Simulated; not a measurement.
# Pr2Se6Er2, PBE: a self-consistent calculation at fixed positions

Program: an electronic-structure code (development build), plane waves with its own PAW datasets. The cell is disordered. It was generated, and needn't be a real material.

## Input

Lengths are in Å, energies in eV and positions fractional. Keys for the starting density, mixing and convergence are left out.

```yaml
crystal:
  lattice:
    - [5.959657, -1.206834, 0.292814]
    - [-0.444556, 6.917795, 1.028815]
    - [0.067164, -0.465904, 6.390845]
  atoms:
    - { symbol: Pr, position: [0.127719, 0.675567, 0.898914] }
    - { symbol: Pr, position: [0.593711, 0.375455, 0.770465] }
    - { symbol: Se, position: [0.568593, 0.872468, 0.530191] }
    - { symbol: Se, position: [0.921027, 0.562314, 0.374531] }
    - { symbol: Se, position: [0.125348, 0.241709, 0.024647] }
    - { symbol: Se, position: [0.06803, 0.329181, 0.626382] }
    - { symbol: Er, position: [0.711133, 0.930487, 0.952405] }
    - { symbol: Er, position: [0.430962, 0.530619, 0.28748] }
    - { symbol: Se, position: [0.238517, 0.037216, 0.573984] }
    - { symbol: Se, position: [0.570786, 0.163678, 0.274041] }
kpoints:
  mp_grid: { grid: [3, 3, 3], shift: [0.0, 0.0, 0.5] }
magnetization:
  spin_polarized: false
scf:
  occupations: { method: fermi_dirac }
  lower_state_search: "off"
hamiltonian:
  pseudopotentials: { kind: paw }
  xc: pbe
basis:
  ecutwfc: 420
```

## Result

- Free energy: -70861.1804 eV per cell, -7086.1180 eV per atom (its zero depends on the PAW datasets)
- Energy extrapolated to zero smearing: -70860.1866 eV per cell
- Valence electrons: 166
- k-points at the start of the run: 14
- Spin: not polarised

Electrons near each atom are the smooth valence density's integral over a sphere (radii in Å: Pr 1.40, Se 1.40, Er 1.40). The spheres may overlap, only waves up to 11 Å⁻¹ are summed, and the values aren't ionic charges.

| Atom | Electrons |
|---|---|
| Pr 1 | 10.45 |
| Pr 2 | 10.41 |
| Se 3 | 15.06 |
| Se 4 | 14.99 |
| Se 5 | 15.00 |
| Se 6 | 15.11 |
| Er 7 | 20.01 |
| Er 8 | 20.03 |
| Se 9 | 15.03 |
| Se 10 | 15.06 |

Long-wave Fourier components of the smooth valence density, as its integral over the cell times exp(-iG·r), in electrons:

| h k l | d, Å | Re | Im |
|---|---|---|---|
| 0 1 0 | 6.753 | -1.69 | -13.1 |
| 0 0 1 | 6.362 | -11.5 | -4.19 |
| 1 0 0 | 5.867 | -12.7 | -2.39 |
| 1 -1 0 | 5.131 | 0.24 | 21.7 |
| 0 1 1 | 4.869 | 8.43 | 16.9 |
| 1 0 1 | 4.532 | 12.9 | 29.2 |
| 0 1 -1 | 4.425 | 7.06 | -20.0 |
| 1 0 -1 | 4.123 | 4.31 | -9.91 |
| 1 -1 1 | 4.014 | 7.24 | 17.2 |
| 1 -1 -1 | 3.974 | 16.9 | 17.6 |
| 1 1 0 | 3.954 | -30.2 | 3.09 |
| 1 1 1 | 3.554 | 25.0 | 17.4 |
| 0 2 0 | 3.377 | 15.5 | 3.62 |
| 1 -2 0 | 3.319 | 1.14 | 15.5 |

This state isn't known to be the ground state.
